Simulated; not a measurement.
# PbS, PBE: a self-consistent calculation at fixed positions

Program: an electronic-structure code (development build), plane waves with its own PAW datasets. The cell is a known structure type with other elements put in, at an estimated volume. It was generated, and needn't be a real material.

## Input

Lengths are in Å, energies in eV and positions fractional. Keys for the starting density, mixing and convergence are left out.

```yaml
crystal:
  lattice:
    - [0.0, 2.949836, 2.949836]
    - [2.949836, 0.0, 2.949836]
    - [2.949836, 2.949836, 0.0]
  atoms:
    - { symbol: Pb, position: [0.0, 0.0, 0.0] }
    - { symbol: S, position: [0.5, 0.5, 0.5] }
kpoints:
  mp_grid: { grid: [5, 5, 5], shift: [0.0, 0.0, 0.0] }
magnetization:
  spin_polarized: false
scf:
  occupations: { method: fermi_dirac }
  lower_state_search: "off"
hamiltonian:
  pseudopotentials: { kind: paw }
  xc: pbe
basis:
  ecutwfc: 420
```

## Result

- Free energy: -12809.5572 eV per cell, -6404.7786 eV per atom (its zero depends on the PAW datasets)
- Energy extrapolated to zero smearing: -12809.5570 eV per cell
- Valence electrons: 20
- k-points at the start of the run: 10
- Spin: not polarised

Electrons near each atom are the smooth valence density's integral over a sphere (radii in Å: Pb 1.40, S 1.32). The spheres may overlap, only waves up to 11 Å⁻¹ are summed, and the values aren't ionic charges.

| Atom | Electrons |
|---|---|
| Pb 1 | 11.87 |
| S 2 | 5.26 |

Long-wave Fourier components of the smooth valence density, as its integral over the cell times exp(-iG·r), in electrons:

| h k l | d, Å | Re | Im |
|---|---|---|---|
| 0 0 1 | 3.406 | 5.16 | 0.00 |
| 0 1 0 | 3.406 | 5.16 | 0.00 |
| 1 0 0 | 3.406 | 5.16 | 0.00 |
| 1 1 1 | 3.406 | 5.16 | 0.00 |
| 0 1 1 | 2.950 | 9.91 | 0.00 |
| 1 0 1 | 2.950 | 9.91 | 0.00 |
| 1 1 0 | 2.950 | 9.91 | 0.00 |
| 0 1 -1 | 2.086 | 5.55 | 0.00 |
| 1 0 -1 | 2.086 | 5.55 | 0.00 |
| 1 1 2 | 2.086 | 5.55 | 0.00 |
| 1 2 1 | 2.086 | 5.55 | 0.00 |
| 1 -1 0 | 2.086 | 5.55 | 0.00 |
| 2 1 1 | 2.086 | 5.55 | 0.00 |
| 0 1 2 | 1.779 | 3.07 | 0.00 |

This state isn't known to be the ground state.
